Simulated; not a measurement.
# Co3BeAs8, PBEsol: a self-consistent calculation at fixed positions

Program: an electronic-structure code (development build), plane waves with its own PAW datasets. The cell is a crystal's, with a point defect. It was generated, and needn't be a real material.

## Input

Lengths are in Å, energies in eV and positions fractional. Keys for the starting density, mixing and convergence are left out.

```yaml
crystal:
  lattice:
    - [5.759234, 0.001925, -0.002475]
    - [0.001889, 5.66024, 0.004928]
    - [-2.564761, 0.00359, 5.092806]
  atoms:
    - { symbol: Co, position: [0.219311, 0.017299, 0.252933] }
    - { symbol: Be, position: [0.756601, 0.484938, 0.219587] }
    - { symbol: Co, position: [0.742756, 0.96713, 0.709346] }
    - { symbol: Co, position: [0.226799, 0.510032, 0.737286] }
    - { symbol: As, position: [0.318919, 0.313703, 0.163269] }
    - { symbol: As, position: [0.619679, 0.879325, 0.300732] }
    - { symbol: As, position: [0.631542, 0.636989, 0.813742] }
    - { symbol: As, position: [0.380253, 0.181933, 0.717077] }
    - { symbol: As, position: [0.193876, 0.629182, 0.384528] }
    - { symbol: As, position: [0.842541, 0.108825, 0.164953] }
    - { symbol: As, position: [0.831045, 0.347954, 0.643456] }
    - { symbol: As, position: [0.138709, 0.872791, 0.874066] }
kpoints:
  mp_grid: { grid: [4, 3, 4], shift: [0.5, 0.5, 0.5] }
magnetization:
  spin_polarized: false
scf:
  occupations: { method: cold, width: 0.0938 }
  lower_state_search: "off"
hamiltonian:
  pseudopotentials: { kind: paw }
  xc: pbesol
basis:
  ecutwfc: 420
```

## Result

- Free energy: -53871.2047 eV per cell, -4489.2671 eV per atom (its zero depends on the PAW datasets)
- Energy extrapolated to zero smearing: -53871.2051 eV per cell
- Valence electrons: 173
- k-points at the start of the run: 24
- Spin: not polarised

Electrons near each atom are the smooth valence density's integral over a sphere (radii in Å: Co 1.39, Be 1.31, As 1.40). The spheres may overlap, only waves up to 11 Å⁻¹ are summed, and the values aren't ionic charges.

| Atom | Electrons |
|---|---|
| Co 1 | 18.35 |
| Be 2 | 2.15 |
| Co 3 | 17.82 |
| Co 4 | 17.94 |
| As 5 | 14.81 |
| As 6 | 14.62 |
| As 7 | 14.57 |
| As 8 | 14.46 |
| As 9 | 14.60 |
| As 10 | 14.74 |
| As 11 | 14.35 |
| As 12 | 14.65 |

Long-wave Fourier components of the smooth valence density, as its integral over the cell times exp(-iG·r), in electrons:

| h k l | d, Å | Re | Im |
|---|---|---|---|
| 0 1 0 | 5.660 | 17.7 | -2.76 |
| 1 0 0 | 5.143 | -2.25 | -15.6 |
| 0 0 1 | 5.092 | -2.15 | 14.2 |
| 1 0 -1 | 4.880 | 16.3 | -1.46 |
| 1 1 0 | 3.809 | -2.14 | 16.5 |
| 1 -1 0 | 3.804 | 5.06 | 17.2 |
| 0 1 1 | 3.789 | 4.64 | -23.4 |
| 0 1 -1 | 3.782 | 12.4 | 20.3 |
| 1 -1 -1 | 3.696 | 21.4 | -9.14 |
| 1 1 -1 | 3.695 | 18.9 | -4.79 |
| 1 0 1 | 3.005 | -12.8 | -6.61 |
| 2 0 -1 | 2.874 | 5.53 | 3.27 |
| 1 0 -2 | 2.848 | -5.35 | 8.16 |
| 0 2 0 | 2.830 | 19.9 | 0.20 |

This state isn't known to be the ground state.
